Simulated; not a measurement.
# O6Pb2Mn2, r2SCAN: a self-consistent calculation at fixed positions

Program: an electronic-structure code (development build), plane waves with its own PAW datasets. The cell is a known structure type with other elements put in, then strained and with its atoms displaced. It was generated, and needn't be a real material.

## Input

Lengths are in Å, energies in eV and positions fractional. Keys for the starting density, mixing and convergence are left out.

```yaml
crystal:
  lattice:
    - [5.633225, 0.03702, 0.041064]
    - [-2.784552, 4.786872, -0.104331]
    - [0.034692, -0.081749, 4.566109]
  atoms:
    - { symbol: O, position: [0.139941, 0.295965, 0.255302] }
    - { symbol: O, position: [0.836628, 0.143886, 0.734143] }
    - { symbol: O, position: [0.710453, 0.872487, 0.253332] }
    - { symbol: O, position: [0.877179, 0.710864, 0.724585] }
    - { symbol: O, position: [0.154706, 0.839051, 0.246488] }
    - { symbol: O, position: [0.303874, 0.184537, 0.735904] }
    - { symbol: Pb, position: [0.32623, 0.677932, 0.77272] }
    - { symbol: Pb, position: [0.671701, 0.330966, 0.243404] }
    - { symbol: Mn, position: [0.003193, 0.006587, 0.997487] }
    - { symbol: Mn, position: [0.971796, 0.000369, 0.517431] }
kpoints:
  mp_grid: { grid: [4, 4, 4], shift: [0.5, 0.0, 0.5] }
magnetization:
  spin_polarized: false
scf:
  occupations: { method: fermi_dirac }
  lower_state_search: "off"
hamiltonian:
  pseudopotentials: { kind: paw }
  xc: r2scan
basis:
  ecutwfc: 500
```

## Result

- Free energy: -35057.8588 eV per cell, -3505.7859 eV per atom (its zero depends on the PAW datasets)
- Energy extrapolated to zero smearing: -35057.7463 eV per cell
- Valence electrons: 94
- k-points at the start of the run: 32
- Spin: not polarised

Electrons near each atom are the smooth valence density's integral over a sphere (radii in Å: O 0.95, Pb 1.40, Mn 1.40). The spheres may overlap, only waves up to 11 Å⁻¹ are summed, and the values aren't ionic charges.

| Atom | Electrons |
|---|---|
| O 1 | 5.74 |
| O 2 | 5.82 |
| O 3 | 5.78 |
| O 4 | 5.78 |
| O 5 | 5.64 |
| O 6 | 5.68 |
| Pb 7 | 11.69 |
| Pb 8 | 11.68 |
| Mn 9 | 16.65 |
| Mn 10 | 17.62 |

Long-wave Fourier components of the smooth valence density, as its integral over the cell times exp(-iG·r), in electrons:

| h k l | d, Å | Re | Im |
|---|---|---|---|
| 1 0 0 | 4.888 | 25.4 | 1.71 |
| 1 -1 0 | 4.830 | 21.6 | 2.89 |
| 0 1 0 | 4.803 | 24.8 | -0.94 |
| 0 0 1 | 4.564 | -0.06 | 1.30 |
| 1 -1 1 | 3.369 | -8.45 | 1.05 |
| 0 1 -1 | 3.369 | 7.20 | -0.50 |
| 1 0 -1 | 3.344 | -9.42 | -4.60 |
| 1 0 1 | 3.328 | 7.20 | -2.30 |
| 1 -1 -1 | 3.267 | 5.60 | -2.77 |
| 0 1 1 | 3.251 | -8.51 | 1.50 |
| 2 -1 0 | 2.816 | 25.0 | 2.59 |
| 1 1 0 | 2.800 | 26.3 | 3.90 |
| 1 -2 0 | 2.767 | 24.5 | 6.61 |
| 2 0 0 | 2.444 | 0.55 | 3.19 |

This state isn't known to be the ground state.
